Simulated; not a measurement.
# YGe2C2, PBE: a self-consistent calculation at fixed positions

Program: an electronic-structure code (development build), plane waves with its own PAW datasets. The cell is a known structure type with other elements put in, at an estimated volume. It was generated, and needn't be a real material.

## Input

Lengths are in Å, energies in eV and positions fractional. Keys for the starting density, mixing and convergence are left out.

```yaml
crystal:
  lattice:
    - [3.947476, 0.0, 0.0]
    - [-1.973738, 3.418617, 0.0]
    - [0.0, 0.0, 6.288737]
  atoms:
    - { symbol: "Y", position: [0.0, 0.0, 0.0] }
    - { symbol: Ge, position: [0.3333, 0.6667, 0.2573] }
    - { symbol: Ge, position: [0.6667, 0.3333, 0.7427] }
    - { symbol: C, position: [0.3333, 0.6667, 0.642] }
    - { symbol: C, position: [0.6667, 0.3333, 0.358] }
kpoints:
  mp_grid: { grid: [5, 5, 3], shift: [0.0, 0.0, 0.0] }
magnetization:
  spin_polarized: false
scf:
  occupations: { method: gaussian, width: 0.2984 }
  lower_state_search: "off"
hamiltonian:
  pseudopotentials: { kind: paw }
  xc: pbe
basis:
  ecutwfc: 420
```

## Result

- Free energy: -12934.8658 eV per cell, -2586.9732 eV per atom (its zero depends on the PAW datasets)
- Energy extrapolated to zero smearing: -12934.8105 eV per cell
- Valence electrons: 47
- k-points at the start of the run: 24
- Spin: not polarised

Electrons near each atom are the smooth valence density's integral over a sphere (radii in Å: Y 1.40, Ge 1.40, C 1.06). The spheres may overlap, only waves up to 11 Å⁻¹ are summed, and the values aren't ionic charges.

| Atom | Electrons |
|---|---|
| Y 1 | 9.01 |
| Ge 2 | 12.93 |
| Ge 3 | 12.93 |
| C 4 | 3.30 |
| C 5 | 3.30 |

Long-wave Fourier components of the smooth valence density, as its integral over the cell times exp(-iG·r), in electrons:

| h k l | d, Å | Re | Im |
|---|---|---|---|
| 0 0 1 | 6.289 | 3.35 | 0.00 |
| 1 0 0 | 3.419 | -6.96 | 0.00 |
| 0 1 0 | 3.419 | -6.96 | 0.00 |
| 1 -1 0 | 3.419 | -6.97 | 0.00 |
| 0 0 2 | 3.144 | -15.0 | 0.00 |
| 1 0 1 | 3.003 | -6.57 | 0.00 |
| 1 0 -1 | 3.003 | 20.6 | 0.00 |
| 0 1 1 | 3.003 | 20.6 | 0.00 |
| 0 1 -1 | 3.003 | -6.57 | 0.00 |
| 1 -1 1 | 3.003 | 20.6 | 0.00 |
| 1 -1 -1 | 3.003 | -6.56 | 0.00 |
| 1 0 2 | 2.314 | 10.7 | 0.00 |
| 1 0 -2 | 2.314 | 13.6 | 0.00 |
| 0 1 2 | 2.314 | 13.6 | 0.00 |

This state isn't known to be the ground state.
